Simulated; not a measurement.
# AgCl, r2SCAN: a self-consistent calculation at fixed positions

Program: an electronic-structure code (development build), plane waves with its own PAW datasets. The cell is a known structure type with other elements put in, then strained and with its atoms displaced. It was generated, and needn't be a real material.

## Input

Lengths are in Å, energies in eV and positions fractional. Keys for the starting density, mixing and convergence are left out.

```yaml
crystal:
  lattice:
    - [-0.003261, 2.930873, 2.865616]
    - [2.835536, 0.057726, 2.804629]
    - [2.920204, 2.954553, -0.026941]
  atoms:
    - { symbol: Ag, position: [0.025713, 0.000692, 0.998487] }
    - { symbol: Cl, position: [0.213318, 0.249575, 0.27509] }
kpoints:
  mp_grid: { grid: [5, 6, 5], shift: [0.0, 0.5, 0.0] }
magnetization:
  spin_polarized: false
scf:
  occupations: { method: gaussian, width: 0.0561 }
  lower_state_search: "off"
hamiltonian:
  pseudopotentials: { kind: paw }
  xc: r2scan
basis:
  ecutwfc: 500
```

## Result

- Free energy: -8688.4923 eV per cell, -4344.2461 eV per atom (its zero depends on the PAW datasets)
- Energy extrapolated to zero smearing: -8688.4923 eV per cell
- Valence electrons: 26
- k-points at the start of the run: 75
- Spin: not polarised

Electrons near each atom are the smooth valence density's integral over a sphere (radii in Å: Ag 1.40, Cl 1.28). The spheres may overlap, only waves up to 11 Å⁻¹ are summed, and the values aren't ionic charges.

| Atom | Electrons |
|---|---|
| Ag 1 | 18.09 |
| Cl 2 | 6.35 |

Long-wave Fourier components of the smooth valence density, as its integral over the cell times exp(-iG·r), in electrons:

| h k l | d, Å | Re | Im |
|---|---|---|---|
| 0 0 1 | 3.377 | 13.0 | -3.89 |
| 1 0 0 | 3.342 | 14.3 | -6.10 |
| 1 1 1 | 3.334 | 13.1 | 1.88 |
| 0 1 0 | 3.247 | 13.4 | -3.95 |
| 1 0 1 | 2.913 | 8.94 | -2.14 |
| 0 1 1 | 2.878 | 9.06 | 0.57 |
| 1 1 0 | 2.847 | 8.90 | -2.78 |
| 1 1 2 | 2.077 | 10.4 | -1.44 |
| 1 0 -1 | 2.056 | 10.0 | -0.94 |
| 2 1 1 | 2.049 | 9.73 | -2.30 |
| 0 1 -1 | 2.024 | 10.0 | 0.10 |
| 1 -1 0 | 2.019 | 9.84 | -1.03 |
| 1 2 1 | 1.993 | 9.69 | -1.25 |
| 2 1 2 | 1.766 | 6.79 | -2.92 |

This state isn't known to be the ground state.
